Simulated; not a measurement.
# Pt2CdSr2, a composed functional: a self-consistent calculation at fixed positions

Program: an electronic-structure code (development build), plane waves with its own PAW datasets. The cell is strained, with displaced atoms. It was generated, and needn't be a real material.

## Input

Lengths are in Å, energies in eV and positions fractional. Keys for the starting density, mixing and convergence are left out.

```yaml
crystal:
  lattice:
    - [-2.202285, 2.952175, 4.704723]
    - [4.575712, 0.055465, 0.049105]
    - [2.274483, 2.922566, -4.649764]
  atoms:
    - { symbol: Pt, position: [0.729984, 0.511443, 0.722074] }
    - { symbol: Pt, position: [0.268278, 0.516306, 0.252782] }
    - { symbol: Cd, position: [0.00469, 0.994986, 0.000284] }
    - { symbol: Sr, position: [0.702979, 0.205249, 0.302687] }
    - { symbol: Sr, position: [0.296782, 0.782832, 0.703539] }
kpoints:
  mp_grid: { grid: [2, 3, 2], shift: [0, 0, 0] }
magnetization:
  spin_polarized: false
scf:
  occupations: { method: fermi_dirac }
hamiltonian:
  pseudopotentials: { kind: paw }
  xc:
    exchange: pbe
    correlation: pbe
    exx: { coeff: 0.214, omega: 0.111 }
basis:
  ecutwfc: 420
```

## Result

The hybrid ran on the mesh above. Its free energy and density were then corrected to a 4×4×4 mesh, by adding the change that a PBE run showed between the two meshes.

- Free energy: -40403.9652 eV per cell, -8080.7930 eV per atom (its zero depends on the PAW datasets)
- Valence electrons: 76
- k-points at the start of the run: 8
- Spin: not polarised

Electrons near each atom are the smooth valence density's integral over a sphere (radii in Å: Pt 1.40, Cd 1.40, Sr 1.40). The spheres may overlap, only waves up to 11 Å⁻¹ are summed, and the values aren't ionic charges.

| Atom | Electrons |
|---|---|
| Pt 1 | 16.97 |
| Pt 2 | 16.99 |
| Cd 3 | 18.87 |
| Sr 4 | 8.05 |
| Sr 5 | 8.05 |

Long-wave Fourier components of the smooth valence density, as its integral over the cell times exp(-iG·r), in electrons:

| h k l | d, Å | Re | Im |
|---|---|---|---|
| 1 0 0 | 5.021 | 9.28 | -0.53 |
| 0 0 1 | 4.941 | 9.77 | -0.18 |
| 1 0 -1 | 4.700 | 34.7 | -2.87 |
| 0 1 0 | 4.147 | -8.47 | 3.04 |
| 1 -1 -1 | 4.080 | -7.12 | -1.39 |
| 0 1 1 | 3.651 | 6.61 | 0.22 |
| 1 -1 0 | 3.567 | 6.42 | -0.26 |
| 1 0 1 | 2.936 | 1.54 | -2.35 |
| 1 1 0 | 2.923 | 23.8 | 0.07 |
| 0 1 -1 | 2.849 | 22.0 | 0.56 |
| 1 -1 -2 | 2.845 | 21.5 | -0.84 |
| 2 -1 -1 | 2.834 | 22.3 | -1.20 |
| 2 0 -1 | 2.786 | 16.5 | -0.40 |
| 1 0 -2 | 2.744 | 17.7 | 0.14 |

This state isn't known to be the ground state.
